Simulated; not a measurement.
# BrSc2O, r2SCAN: a self-consistent calculation at fixed positions

Program: an electronic-structure code (development build), plane waves with its own PAW datasets. The system is an isolated atom, molecule or cluster in a periodic box.

## Input

Lengths are in Å, energies in eV and positions fractional. Keys for the starting density, mixing and convergence are left out.

```yaml
crystal:
  lattice:
    - [12.62895, 0.0, 0.0]
    - [0.0, 11.600098, 0.0]
    - [0.0, 0.0, 10.971463]
  atoms:
    - { symbol: Br, position: [0.511944316, 0.631481379, 0.491166939], spin: 0.25 }
    - { symbol: Sc, position: [0.643487378, 0.499571184, 0.610472476], spin: 0.25 }
    - { symbol: Sc, position: [0.440537932, 0.444903476, 0.389527524], spin: 0.25 }
    - { symbol: O, position: [0.356512622, 0.368518621, 0.529644394], spin: 0.25 }
kpoints:
  mp_grid: { grid: [1, 1, 1], shift: [0.0, 0.0, 0.0] }
magnetization:
  spin_polarized: true
scf:
  occupations: { method: gaussian, width: 0.0313 }
hamiltonian:
  pseudopotentials: { kind: paw }
  xc: r2scan
basis:
  ecutwfc: 500
```

## Result

- Free energy: -7639.0174 eV per cell, -1909.7543 eV per atom (its zero depends on the PAW datasets)
- Energy extrapolated to zero smearing: -7639.0174 eV per cell
- Valence electrons: 35
- k-points at the start of the run: 1
- Spin: collinear
- Total spin moment of the cell: about 1.0 μB

Electrons near each atom are the smooth valence density's integral over a sphere (radii in Å: Br 1.40, Sc 1.40, O 0.95). The spheres may overlap, only waves up to 11 Å⁻¹ are summed, and the values aren't ionic charges. The spin moments are the program's own, from other spheres that don't overlap.

| Atom | Electrons | Spin moment, μB |
|---|---|---|
| Br 1 | 6.15 | 0.00 |
| Sc 2 | 9.30 | 0.46 |
| Sc 3 | 9.49 | 0.23 |
| O 4 | 5.42 | -0.11 |

Long-wave Fourier components of the smooth valence density, as its integral over the cell times exp(-iG·r), in electrons:

| h k l | d, Å | Re | Im |
|---|---|---|---|
| 1 0 0 | 12.629 | -26.5 | -0.06 |
| 0 1 0 | 11.600 | -28.6 | -3.19 |
| 0 0 1 | 10.972 | -28.6 | 1.04 |
| 1 1 0 | 8.543 | 16.3 | -0.22 |
| 1 -1 0 | 8.543 | 26.7 | -2.69 |
| 1 0 1 | 8.282 | 15.8 | 2.47 |
| 1 0 -1 | 8.282 | 27.8 | -0.20 |
| 0 1 1 | 7.971 | 22.0 | 1.45 |
| 0 1 -1 | 7.971 | 23.8 | 3.57 |
| 1 1 1 | 6.741 | -5.73 | -1.44 |
| 1 1 -1 | 6.741 | -19.6 | 0.75 |
| 1 -1 1 | 6.741 | -17.1 | -0.09 |
| 1 -1 -1 | 6.741 | -26.9 | 2.18 |
| 2 0 0 | 6.314 | 8.91 | 2.02 |

This state isn't known to be the ground state.
